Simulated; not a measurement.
# I2O8Rb2, a composed functional: a self-consistent calculation at fixed positions

Program: an electronic-structure code (development build), plane waves with its own PAW datasets. The cell is a known structure type with other elements put in, at an estimated volume, with no exact symmetry. It was generated, and needn't be a real material.

## Input

Lengths are in Å, energies in eV and positions fractional. Keys for the starting density, mixing and convergence are left out.

```yaml
crystal:
  lattice:
    - [0.07835751, 6.06754749, -0.01436712]
    - [5.76291185, 0.07835751, -0.12318809]
    - [3.05633181, 3.08877822, -6.75200636]
  atoms:
    - { symbol: I, position: [0.882047, 0.615767, 0.751034] }
    - { symbol: I, position: [0.135156, 0.377243, 0.251212] }
    - { symbol: O, position: [0.253221, 0.189326, 0.401092] }
    - { symbol: O, position: [0.675154, 0.325175, 0.899] }
    - { symbol: O, position: [0.837221, 0.428376, 0.395985] }
    - { symbol: O, position: [0.930129, 0.768454, 0.905333] }
    - { symbol: O, position: [0.735056, 0.82554, 0.594732] }
    - { symbol: O, position: [0.311198, 0.666893, 0.095759] }
    - { symbol: O, position: [0.170945, 0.583242, 0.59674] }
    - { symbol: O, position: [0.08426, 0.237887, 0.095867] }
    - { symbol: Rb, position: [0.374309, 0.111967, 0.756787] }
    - { symbol: Rb, position: [0.632142, 0.886556, 0.251619] }
kpoints:
  mp_grid: { grid: [3, 4, 3], shift: [0.0, 0.0, 0.0] }
magnetization:
  spin_polarized: false
scf:
  occupations: { method: fermi_dirac }
  lower_state_search: "off"
hamiltonian:
  pseudopotentials: { kind: paw }
  xc: { exchange: { pbe: 0.33, slater: 0.67 }, correlation: pbe }
basis:
  ecutwfc: 420
```

## Result

- Free energy: -25501.7985 eV per cell, -2125.1499 eV per atom (its zero depends on the PAW datasets)
- Energy extrapolated to zero smearing: -25501.7984 eV per cell
- Valence electrons: 100
- k-points at the start of the run: 19
- Spin: not polarised

Electrons near each atom are the smooth valence density's integral over a sphere (radii in Å: I 1.40, O 0.95, Rb 1.40). The spheres may overlap, only waves up to 11 Å⁻¹ are summed, and the values aren't ionic charges.

| Atom | Electrons |
|---|---|
| I 1 | 16.44 |
| I 2 | 17.25 |
| O 3 | 5.85 |
| O 4 | 5.67 |
| O 5 | 5.63 |
| O 6 | 5.54 |
| O 7 | 5.59 |
| O 8 | 5.79 |
| O 9 | 5.68 |
| O 10 | 5.60 |
| Rb 11 | 7.45 |
| Rb 12 | 7.44 |

Long-wave Fourier components of the smooth valence density, as the integral over the cell of the density times exp(-iG·r), in electrons:

| h k l | d, Å | Re | Im |
|---|---|---|---|
| 0 0 1 | 6.679 | 0.39 | -0.23 |
| 1 0 1 | 5.531 | -18.9 | -0.50 |
| 1 0 0 | 5.515 | 20.1 | -1.61 |
| 0 1 1 | 5.369 | -18.3 | 0.00 |
| 0 1 0 | 5.209 | -19.0 | -0.38 |
| 1 1 1 | 4.232 | 2.24 | 1.53 |
| 1 -1 0 | 4.122 | -1.44 | 0.49 |
| 1 1 2 | 3.630 | 35.9 | -0.81 |
| 1 0 2 | 3.596 | -16.7 | 0.27 |
| 0 1 2 | 3.595 | 18.1 | 0.91 |
| 1 0 -1 | 3.583 | 16.9 | -0.56 |
| 1 -1 -1 | 3.551 | -36.2 | 1.09 |
| 1 1 0 | 3.522 | -35.2 | 1.82 |
| 1 -1 1 | 3.466 | 34.0 | -3.28 |

This state isn't known to be the ground state.
